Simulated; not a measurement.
# NH3, a composed functional: a self-consistent calculation at fixed positions

Program: an electronic-structure code (development build), plane waves with its own PAW datasets. The system is an isolated atom, molecule or cluster in a periodic box.

## Input

Lengths are in Å, energies in eV and positions fractional. Keys for the starting density, mixing and convergence are left out.

```yaml
crystal:
  lattice:
    - [10.425342, 0.0, 0.0]
    - [0.0, 11.535555, 0.0]
    - [0.0, 0.0, 11.474701]
  atoms:
    - { symbol: "N", position: [0.47566117, 0.486874297, 0.505817145] }
    - { symbol: H, position: [0.50514484, 0.429882259, 0.56783793] }
    - { symbol: H, position: [0.503938828, 0.570117741, 0.530852074] }
    - { symbol: H, position: [0.52433883, 0.468917556, 0.43216207] }
kpoints:
  mp_grid: { grid: [1, 1, 1], shift: [0.0, 0.0, 0.0] }
magnetization:
  spin_polarized: false
scf:
  occupations: { method: fixed }
  lower_state_search: "off"
hamiltonian:
  pseudopotentials: { kind: paw }
  xc: { exchange: r2scan, correlation: pbe }
basis:
  ecutwfc: 500
```

## Result

- Free energy: -433.9937 eV per cell, -108.4984 eV per atom (its zero depends on the PAW datasets)
- Valence electrons: 8
- k-points at the start of the run: 1
- Spin: not polarised

Electrons near each atom are the smooth valence density's integral over a sphere (radii in Å: N 1.02, H 0.66). The spheres may overlap, only waves up to 11 Å⁻¹ are summed, and the values aren't ionic charges.

| Atom | Electrons |
|---|---|
| N 1 | 5.45 |
| H 2 | 0.97 |
| H 3 | 0.92 |
| H 4 | 0.99 |

Long-wave Fourier components of the smooth valence density, as its integral over the cell times exp(-iG·r), in electrons:

| h k l | d, Å | Re | Im |
|---|---|---|---|
| 0 1 0 | 11.536 | -7.59 | -0.60 |
| 0 0 1 | 11.475 | -7.61 | 0.34 |
| 1 0 0 | 10.425 | -7.58 | -0.70 |
| 0 1 1 | 8.135 | 7.26 | 0.25 |
| 0 1 -1 | 8.135 | 7.21 | 0.85 |
| 1 1 0 | 7.735 | 7.15 | 1.24 |
| 1 -1 0 | 7.735 | 7.25 | 0.12 |
| 1 0 1 | 7.716 | 7.26 | 0.36 |
| 1 0 -1 | 7.716 | 7.17 | 1.02 |
| 1 1 1 | 6.414 | -6.88 | -0.90 |
| 1 1 -1 | 6.414 | -6.74 | -1.46 |
| 1 -1 1 | 6.414 | -6.93 | 0.15 |
| 1 -1 -1 | 6.414 | -6.89 | -0.44 |
| 0 2 0 | 5.768 | 6.50 | 1.08 |

This state isn't known to be the ground state.
